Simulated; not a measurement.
# Se4I4As4Sb, r2SCAN: a self-consistent calculation at fixed positions

Program: an electronic-structure code (development build), plane waves with its own PAW datasets. The cell is a crystal's, with a point defect. It was generated, and needn't be a real material.

## Input

Lengths are in Å, energies in eV and positions fractional. Keys for the starting density, mixing and convergence are left out.

```yaml
crystal:
  lattice:
    - [9.202594, 0.054347, 0.011533]
    - [0.025756, 4.401908, 0.011353]
    - [-0.674153, 0.022375, 10.070665]
  atoms:
    - { symbol: Se, position: [0.093941, 0.050236, 0.184239] }
    - { symbol: Se, position: [0.403296, 0.551278, 0.320943] }
    - { symbol: Se, position: [0.903984, 0.958084, 0.81664] }
    - { symbol: Se, position: [0.601234, 0.468841, 0.677992] }
    - { symbol: I, position: [0.272246, 0.491813, 0.92185] }
    - { symbol: I, position: [0.220143, 0.992389, 0.582082] }
    - { symbol: I, position: [0.723477, 0.510669, 0.08731] }
    - { symbol: I, position: [0.776621, 0.009686, 0.417558] }
    - { symbol: As, position: [0.355546, 0.134768, 0.139636] }
    - { symbol: As, position: [0.13774, 0.635638, 0.359165] }
    - { symbol: As, position: [0.645957, 0.861673, 0.865912] }
    - { symbol: As, position: [0.862271, 0.354405, 0.638038] }
    - { symbol: Sb, position: [0.649485, 0.026474, 0.186604] }
kpoints:
  mp_grid: { grid: [2, 4, 2], shift: [0.5, 0.5, 0.5] }
magnetization:
  spin_polarized: false
scf:
  occupations: { method: fermi_dirac, width: 0.0213 }
  lower_state_search: "off"
hamiltonian:
  pseudopotentials: { kind: paw }
  xc: r2scan
basis:
  ecutwfc: 500
```

## Result

- Free energy: -77978.5421 eV per cell, -5998.3494 eV per atom (its zero depends on the PAW datasets)
- Energy extrapolated to zero smearing: -77978.5361 eV per cell
- Valence electrons: 207
- k-points at the start of the run: 8
- Spin: not polarised

Electrons near each atom are the smooth valence density's integral over a sphere (radii in Å: Se 1.40, I 1.40, As 1.40, Sb 1.40). The spheres may overlap, only waves up to 11 Å⁻¹ are summed, and the values aren't ionic charges.

| Atom | Electrons |
|---|---|
| Se 1 | 14.93 |
| Se 2 | 14.89 |
| Se 3 | 14.90 |
| Se 4 | 14.86 |
| I 5 | 15.03 |
| I 6 | 15.02 |
| I 7 | 15.32 |
| I 8 | 15.19 |
| As 9 | 13.82 |
| As 10 | 13.71 |
| As 11 | 13.83 |
| As 12 | 13.79 |
| Sb 13 | 13.47 |

Long-wave Fourier components of the smooth valence density, as its integral over the cell times exp(-iG·r), in electrons:

| h k l | d, Å | Re | Im |
|---|---|---|---|
| 0 0 1 | 10.071 | 4.81 | -14.3 |
| 1 0 0 | 9.182 | -5.98 | 11.7 |
| 1 0 -1 | 7.019 | 9.76 | -4.23 |
| 1 0 1 | 6.574 | -36.7 | 11.4 |
| 0 0 2 | 5.036 | -24.1 | -9.29 |
| 2 0 0 | 4.591 | -45.1 | -12.3 |
| 1 0 -2 | 4.543 | -3.81 | -12.0 |
| 0 1 0 | 4.402 | 11.6 | -1.27 |
| 1 0 2 | 4.298 | 9.75 | -2.18 |
| 2 0 -1 | 4.285 | 6.92 | -6.92 |
| 2 0 1 | 4.078 | -12.2 | -1.64 |
| 0 1 1 | 4.041 | -1.06 | -9.83 |
| 0 1 -1 | 4.026 | 2.87 | 8.81 |
| 1 1 0 | 3.988 | 23.6 | 7.55 |

This state isn't known to be the ground state.
